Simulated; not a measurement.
# Sr2H2Ge2Ga2, a composed functional: a self-consistent calculation at fixed positions

Program: an electronic-structure code (development build), plane waves with its own PAW datasets. The cell is a known structure type with other elements put in, at an estimated volume, with no exact symmetry. It was generated, and needn't be a real material.

## Input

Lengths are in Å, energies in eV and positions fractional. Keys for the starting density, mixing and convergence are left out.

```yaml
crystal:
  lattice:
    - [4.20343155, -0.12568941, -4.89986807]
    - [-2.08031022, 3.63091829, 0.11067463]
    - [4.10642403, 0.11911567, 4.81744297]
  atoms:
    - { symbol: Sr, position: [0.004859, 0.977413, 0.990396] }
    - { symbol: Sr, position: [0.511654, 0.993174, 0.499631] }
    - { symbol: H, position: [0.375397, 0.317431, 0.282106] }
    - { symbol: H, position: [0.880008, 0.353395, 0.79569] }
    - { symbol: Ge, position: [0.456479, 0.666432, 0.877388] }
    - { symbol: Ge, position: [0.947333, 0.684368, 0.375106] }
    - { symbol: Ga, position: [0.060095, 0.364598, 0.61685] }
    - { symbol: Ga, position: [0.539118, 0.298554, 0.105708] }
kpoints:
  mp_grid: { grid: [3, 5, 3], shift: [0.5, 0.0, 0.0] }
magnetization:
  spin_polarized: false
scf:
  occupations: { method: fermi_dirac }
  lower_state_search: "off"
hamiltonian:
  pseudopotentials: { kind: paw }
  xc: { exchange: { rpw86: 0.77, slater: 0.23 }, correlation: pbesol }
basis:
  ecutwfc: 420
```

## Result

- Free energy: -23301.3280 eV per cell, -2912.6660 eV per atom (its zero depends on the PAW datasets)
- Energy extrapolated to zero smearing: -23301.3272 eV per cell
- Valence electrons: 76
- k-points at the start of the run: 23
- Spin: not polarised

Electrons near each atom are the smooth valence density's integral over a sphere (radii in Å: Sr 1.40, H 0.66, Ge 1.40, Ga 1.40). The spheres may overlap, only waves up to 11 Å⁻¹ are summed, and the values aren't ionic charges.

| Atom | Electrons |
|---|---|
| Sr 1 | 8.13 |
| Sr 2 | 8.10 |
| H 3 | 0.70 |
| H 4 | 0.70 |
| Ge 5 | 13.17 |
| Ge 6 | 13.11 |
| Ga 7 | 12.31 |
| Ga 8 | 12.37 |

Long-wave Fourier components of the smooth valence density, as its integral over the cell times exp(-iG·r), in electrons:

| h k l | d, Å | Re | Im |
|---|---|---|---|
| 0 0 1 | 5.808 | 0.70 | 0.93 |
| 1 0 0 | 5.765 | -0.61 | -0.44 |
| 1 0 -1 | 4.853 | -26.2 | 0.50 |
| 1 -1 0 | 3.916 | -1.08 | -1.40 |
| 0 1 -1 | 3.767 | 2.12 | 1.42 |
| 0 1 0 | 3.626 | -8.96 | 1.86 |
| 1 -1 1 | 3.606 | -11.5 | -2.53 |
| 1 0 1 | 3.603 | -10.3 | -1.01 |
| 1 -1 -1 | 2.977 | 38.8 | 0.02 |
| 1 0 -2 | 2.960 | 0.26 | -0.24 |
| 2 -1 0 | 2.955 | 12.2 | -3.59 |
| 2 0 -1 | 2.943 | -0.26 | 0.93 |
| 0 0 2 | 2.904 | 10.9 | 2.74 |
| 2 0 0 | 2.883 | 38.7 | 0.91 |

This state isn't known to be the ground state.
